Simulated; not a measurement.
# InS, PBE: a self-consistent calculation at fixed positions

Program: an electronic-structure code (development build), plane waves with its own PAW datasets. The system is an isolated atom, molecule or cluster in a periodic box.

## Input

Lengths are in Å, energies in eV and positions fractional. Keys for the starting density, mixing and convergence are left out.

```yaml
crystal:
  lattice:
    - [9.809474, 0.0, 0.0]
    - [0.0, 9.904896, 0.0]
    - [0.0, 0.0, 11.842562]
  atoms:
    - { symbol: In, position: [0.106106, 0.001579, 0.227536] }
    - { symbol: S, position: [0.912762, 0.06585, 0.461038] }
kpoints:
  mp_grid: { grid: [1, 1, 1], shift: [0.0, 0.0, 0.0] }
magnetization:
  spin_polarized: false
scf:
  occupations: { method: fermi_dirac }
  lower_state_search: "off"
hamiltonian:
  pseudopotentials: { kind: paw }
  xc: pbe
basis:
  ecutwfc: 420
```

## Result

- Free energy: -6496.6892 eV per cell, -3248.3446 eV per atom (its zero depends on the PAW datasets)
- Energy extrapolated to zero smearing: -6496.5680 eV per cell
- Valence electrons: 19
- k-points at the start of the run: 1
- Spin: not polarised

Electrons near each atom are the smooth valence density's integral over a sphere (radii in Å: In 1.40, S 1.32). The spheres may overlap, only waves up to 11 Å⁻¹ are summed, and the values aren't ionic charges.

| Atom | Electrons |
|---|---|
| In 1 | 11.16 |
| S 2 | 4.87 |

Long-wave Fourier components of the smooth valence density, as its integral over the cell times exp(-iG·r), in electrons:

| h k l | d, Å | Re | Im |
|---|---|---|---|
| 0 0 1 | 11.843 | -4.20 | -13.4 |
| 0 1 0 | 9.905 | 17.3 | -2.49 |
| 1 0 0 | 9.809 | 14.3 | -4.25 |
| 0 1 1 | 7.598 | -3.98 | -10.4 |
| 0 1 -1 | 7.598 | -2.65 | 14.7 |
| 1 0 1 | 7.554 | -9.60 | -13.8 |
| 1 0 -1 | 7.554 | 2.87 | 6.19 |
| 1 1 0 | 6.970 | 14.1 | -6.33 |
| 1 -1 0 | 6.970 | 12.0 | -2.44 |
| 1 1 1 | 6.007 | -10.2 | -11.2 |
| 1 1 -1 | 6.007 | 2.86 | 7.96 |
| 1 -1 1 | 6.007 | -7.16 | -14.2 |
| 1 -1 -1 | 6.007 | 3.84 | 4.18 |
| 0 0 2 | 5.921 | -5.86 | -0.60 |

This state isn't known to be the ground state.
